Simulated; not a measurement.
# NiI2, PBEsol with spin-orbit coupling: a self-consistent calculation at fixed positions

Program: an electronic-structure code (development build), plane waves with its own PAW datasets. The cell is strained, with displaced atoms. It was generated, and needn't be a real material.

## Input

Lengths are in Å, energies in eV and positions fractional. Keys for the starting density, mixing and convergence are left out.

```yaml
crystal:
  lattice:
    - [3.909563, -0.02322, -0.049041]
    - [-1.974891, 3.422036, 0.005588]
    - [-2.043869, 1.111694, 6.585879]
  atoms:
    - { symbol: Ni, position: [0.992543, 0.018659, 0.013602], spin: 2, spin_axis: [-0.29262, 0.15916, 0.94289] }
    - { symbol: I, position: [0.181578, 0.735904, 0.745672] }
    - { symbol: I, position: [0.830006, 0.302652, 0.224073] }
kpoints:
  mp_grid: { grid: [5, 5, 3], shift: [0.5, 0.5, 0.0] }
magnetization:
  noncollinear: true
  spin_orbit: true
scf:
  occupations: { method: gaussian, width: 0.1202 }
hamiltonian:
  pseudopotentials: { kind: paw_fr }
  xc: pbesol
basis:
  ecutwfc: 420
```

## Result

- Free energy: -20675.8300 eV per cell, -6891.9433 eV per atom (its zero depends on the PAW datasets)
- Energy extrapolated to zero smearing: -20675.8242 eV per cell
- Valence electrons: 52
- k-points at the start of the run: 75
- Spin: spinor wavefunctions
- Total spin moment of the cell: about (0.2, 0.1, 1.8) μB

Electrons near each atom are the smooth valence density's integral over a sphere (radii in Å: Ni 1.38, I 1.40). The spheres may overlap, only waves up to 11 Å⁻¹ are summed, and the values aren't ionic charges. The spin moments are the program's own, under a smooth weight round each atom that overlaps its neighbours', so an atom can show some of a neighbour's spin and they needn't add up to the total.

| Atom | Electrons | Spin moment (x, y, z), μB |
|---|---|---|
| Ni 1 | 17.32 | 0.11, 0.10, 1.09 |
| I 2 | 15.03 | 0.01, 0.01, 0.17 |
| I 3 | 15.13 | 0.01, 0.01, 0.16 |

Long-wave Fourier components of the smooth valence density, as its integral over the cell times exp(-iG·r), in electrons:

| h k l | d, Å | Re | Im |
|---|---|---|---|
| 0 0 1 | 6.566 | 18.7 | -1.21 |
| 1 -1 -1 | 3.368 | 6.74 | 3.60 |
| 0 1 0 | 3.366 | 9.57 | -1.11 |
| 1 0 0 | 3.310 | 23.9 | 0.30 |
| 0 0 2 | 3.283 | -7.22 | -6.49 |
| 1 0 -1 | 3.219 | -4.38 | 4.27 |
| 0 1 1 | 3.211 | -7.47 | -2.28 |
| 1 -1 0 | 3.205 | -6.80 | 0.55 |
| 1 -1 -2 | 2.824 | 29.9 | 2.51 |
| 0 1 -1 | 2.818 | 31.0 | -4.32 |
| 1 0 1 | 2.748 | 30.1 | 0.49 |
| 1 0 -2 | 2.598 | 2.47 | 5.00 |
| 0 1 2 | 2.564 | 13.2 | -3.48 |
| 1 -1 1 | 2.557 | 15.6 | 1.55 |

This state isn't known to be the ground state.
